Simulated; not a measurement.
# Ga2SiMn3Dy3, PBE: a self-consistent calculation at fixed positions

Program: an electronic-structure code (development build), plane waves with its own PAW datasets. The cell is strained, with displaced atoms. It was generated, and needn't be a real material.

## Input

Lengths are in Å, energies in eV and positions fractional. Keys for the starting density, mixing and convergence are left out.

```yaml
crystal:
  lattice:
    - [7.043855, 0.030529, 0.101287]
    - [-3.495489, 6.065983, 0.050538]
    - [0.061836, 0.071328, 4.308834]
  atoms:
    - { symbol: Ga, position: [0.338849, 0.653097, 0.954964] }
    - { symbol: Ga, position: [0.721809, 0.311083, 0.95815] }
    - { symbol: Si, position: [0.004476, 0.979628, 0.447236] }
    - { symbol: Mn, position: [0.225695, 0.001004, 0.931107] }
    - { symbol: Mn, position: [0.752531, 0.735517, 0.008375] }
    - { symbol: Mn, position: [0.031535, 0.271176, 0.987735] }
    - { symbol: Dy, position: [0.592021, 0.99278, 0.557492] }
    - { symbol: Dy, position: [0.408647, 0.419656, 0.469032] }
    - { symbol: Dy, position: [0.989869, 0.546917, 0.491102] }
kpoints:
  mp_grid: { grid: [3, 3, 4], shift: [0.5, 0.5, 0.0] }
magnetization:
  spin_polarized: false
scf:
  occupations: { method: fermi_dirac }
  lower_state_search: "off"
hamiltonian:
  pseudopotentials: { kind: paw }
  xc: pbe
basis:
  ecutwfc: 420
```

## Result

- Free energy: -51701.9083 eV per cell, -5744.6565 eV per atom (its zero depends on the PAW datasets)
- Energy extrapolated to zero smearing: -51700.6685 eV per cell
- Valence electrons: 135
- k-points at the start of the run: 19
- Spin: not polarised

Electrons near each atom are the smooth valence density's integral over a sphere (radii in Å: Ga 1.40, Si 1.40, Mn 1.40, Dy 1.40). The spheres may overlap, only waves up to 11 Å⁻¹ are summed, and the values aren't ionic charges.

| Atom | Electrons |
|---|---|
| Ga 1 | 12.27 |
| Ga 2 | 12.31 |
| Si 3 | 3.21 |
| Mn 4 | 14.18 |
| Mn 5 | 14.16 |
| Mn 6 | 14.43 |
| Dy 7 | 17.98 |
| Dy 8 | 17.90 |
| Dy 9 | 17.99 |

Long-wave Fourier components of the smooth valence density, as its integral over the cell times exp(-iG·r), in electrons:

| h k l | d, Å | Re | Im |
|---|---|---|---|
| 1 0 0 | 6.114 | -1.53 | 0.17 |
| 0 1 0 | 6.079 | -12.2 | -3.48 |
| 1 -1 0 | 6.072 | -8.20 | 8.11 |
| 0 0 1 | 4.306 | 9.30 | 12.3 |
| 1 0 1 | 3.591 | 14.5 | -3.90 |
| 0 1 1 | 3.570 | 10.0 | 10.5 |
| 1 -1 1 | 3.526 | 9.93 | -9.52 |
| 1 1 0 | 3.524 | -11.5 | -1.56 |
| 2 -1 0 | 3.521 | -7.57 | -17.7 |
| 1 -2 0 | 3.500 | -5.13 | -8.33 |
| 1 -1 -1 | 3.499 | 10.8 | 9.74 |
| 0 1 -1 | 3.460 | 9.14 | -8.92 |
| 1 0 -1 | 3.454 | 11.9 | 3.24 |
| 2 0 0 | 3.057 | 0.78 | -0.32 |

This state isn't known to be the ground state.
